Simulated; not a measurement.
# PC2H3, a composed functional: a self-consistent calculation at fixed positions

Program: an electronic-structure code (development build), plane waves with its own PAW datasets. The system is an isolated atom, molecule or cluster in a periodic box.

## Input

Lengths are in Å, energies in eV and positions fractional. Keys for the starting density, mixing and convergence are left out.

```yaml
crystal:
  lattice:
    - [12.908039, 0.0, 0.0]
    - [0.0, 11.16052, 0.0]
    - [0.0, 0.0, 11.564525]
  atoms:
    - { symbol: P, position: [0.372256199, 0.488406893, 0.584496773] }
    - { symbol: C, position: [0.472591439, 0.500873495, 0.540764865] }
    - { symbol: C, position: [0.578403816, 0.516915093, 0.491232173] }
    - { symbol: H, position: [0.627743801, 0.564523268, 0.558380269] }
    - { symbol: H, position: [0.576785467, 0.569455764, 0.415503227] }
    - { symbol: H, position: [0.614352218, 0.430544236, 0.486098665] }
kpoints:
  mp_grid: { grid: [1, 1, 1], shift: [0, 0, 0] }
magnetization:
  spin_polarized: false
scf:
  occupations: { method: fermi_dirac }
hamiltonian:
  pseudopotentials: { kind: paw }
  xc:
    exchange: hjs_pbesol
    correlation: pbesol
    exx: { coeff: 0.19, omega: 0.212 }
basis:
  ecutwfc: 420
```

## Result

- Free energy: -1283.6429 eV per cell, -213.9405 eV per atom (its zero depends on the PAW datasets)
- Valence electrons: 16
- k-points at the start of the run: 1
- Spin: not polarised

Electrons near each atom are the smooth valence density's integral over a sphere (radii in Å: P 1.39, C 1.06, H 0.66). The spheres may overlap, only waves up to 11 Å⁻¹ are summed, and the values aren't ionic charges.

| Atom | Electrons |
|---|---|
| P 1 | 5.41 |
| C 2 | 4.44 |
| C 3 | 4.66 |
| H 4 | 0.81 |
| H 5 | 0.91 |
| H 6 | 0.89 |

Long-wave Fourier components of the smooth valence density, as its integral over the cell times exp(-iG·r), in electrons:

| h k l | d, Å | Re | Im |
|---|---|---|---|
| 1 0 0 | 12.908 | -12.8 | -0.54 |
| 0 0 1 | 11.565 | -14.3 | 2.94 |
| 0 1 0 | 11.161 | -14.9 | 0.45 |
| 1 0 1 | 8.613 | 13.5 | -2.06 |
| 1 0 -1 | 8.613 | 9.66 | 2.14 |
| 1 1 0 | 8.442 | 11.4 | 0.08 |
| 1 -1 0 | 8.442 | 12.6 | 0.96 |
| 0 1 1 | 8.031 | 13.6 | -3.18 |
| 0 1 -1 | 8.031 | 13.2 | 2.32 |
| 1 1 1 | 6.819 | -12.3 | 2.21 |
| 1 1 -1 | 6.819 | -8.41 | -1.51 |
| 1 -1 1 | 6.819 | -13.0 | 1.63 |
| 1 -1 -1 | 6.819 | -9.75 | -2.56 |
| 2 0 0 | 6.454 | 5.87 | -0.16 |

This state isn't known to be the ground state.
